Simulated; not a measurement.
# V2Rb2Br6, a composed functional: a self-consistent calculation at fixed positions

Program: an electronic-structure code (development build), plane waves with its own PAW datasets. The cell is strained, with displaced atoms. It was generated, and needn't be a real material.

## Input

Lengths are in Å, energies in eV and positions fractional. Keys for the starting density, mixing and convergence are left out.

```yaml
crystal:
  lattice:
    - [7.523951, 0.051256, 0.075491]
    - [-3.717587, 6.415864, -0.059917]
    - [0.063996, -0.021703, 6.397229]
  atoms:
    - { symbol: V, position: [0.999391, 0.993325, 0.007632] }
    - { symbol: V, position: [0.982704, 0.015031, 0.506112] }
    - { symbol: Rb, position: [0.343474, 0.678892, 0.768739] }
    - { symbol: Rb, position: [0.656428, 0.347592, 0.267709] }
    - { symbol: Br, position: [0.157118, 0.331963, 0.253661] }
    - { symbol: Br, position: [0.822671, 0.13962, 0.763194] }
    - { symbol: Br, position: [0.672075, 0.849401, 0.235083] }
    - { symbol: Br, position: [0.833299, 0.654792, 0.754279] }
    - { symbol: Br, position: [0.172974, 0.841833, 0.257176] }
    - { symbol: Br, position: [0.336437, 0.157402, 0.732988] }
kpoints:
  mp_grid: { grid: [3, 3, 3], shift: [0.5, 0.5, 0.5] }
magnetization:
  spin_polarized: false
scf:
  occupations: { method: fermi_dirac, width: 0.0329 }
  lower_state_search: "off"
hamiltonian:
  pseudopotentials: { kind: paw }
  xc: { exchange: b88, correlation: lyp }
basis:
  ecutwfc: 420
```

## Result

- Free energy: -29175.9297 eV per cell, -2917.5930 eV per atom (its zero depends on the PAW datasets)
- Energy extrapolated to zero smearing: -29175.8613 eV per cell
- Valence electrons: 86
- k-points at the start of the run: 14
- Spin: not polarised

Electrons near each atom are the smooth valence density's integral over a sphere (radii in Å: V 1.40, Rb 1.40, Br 1.40). The spheres may overlap, only waves up to 11 Å⁻¹ are summed, and the values aren't ionic charges.

| Atom | Electrons |
|---|---|
| V 1 | 11.88 |
| V 2 | 11.89 |
| Rb 3 | 7.43 |
| Rb 4 | 7.43 |
| Br 5 | 6.12 |
| Br 6 | 6.17 |
| Br 7 | 6.13 |
| Br 8 | 6.10 |
| Br 9 | 6.11 |
| Br 10 | 6.10 |

Long-wave Fourier components of the smooth valence density, as its integral over the cell times exp(-iG·r), in electrons:

| h k l | d, Å | Re | Im |
|---|---|---|---|
| 1 0 0 | 6.535 | 20.7 | 1.68 |
| 1 -1 0 | 6.457 | 21.5 | 1.43 |
| 0 1 0 | 6.441 | 23.1 | 0.03 |
| 0 0 1 | 6.396 | 0.20 | -0.14 |
| 1 0 1 | 4.603 | 1.76 | -1.38 |
| 1 -1 1 | 4.592 | -2.23 | -0.78 |
| 0 1 -1 | 4.555 | 3.10 | 2.47 |
| 1 0 -1 | 4.540 | -1.43 | 0.06 |
| 0 1 1 | 4.523 | -2.68 | 3.81 |
| 1 -1 -1 | 4.498 | 2.24 | 0.69 |
| 2 -1 0 | 3.761 | 20.8 | 4.21 |
| 1 1 0 | 3.752 | 21.3 | 0.07 |
| 1 -2 0 | 3.707 | 20.8 | 5.16 |
| 2 -1 1 | 3.271 | 1.65 | -3.15 |

This state isn't known to be the ground state.
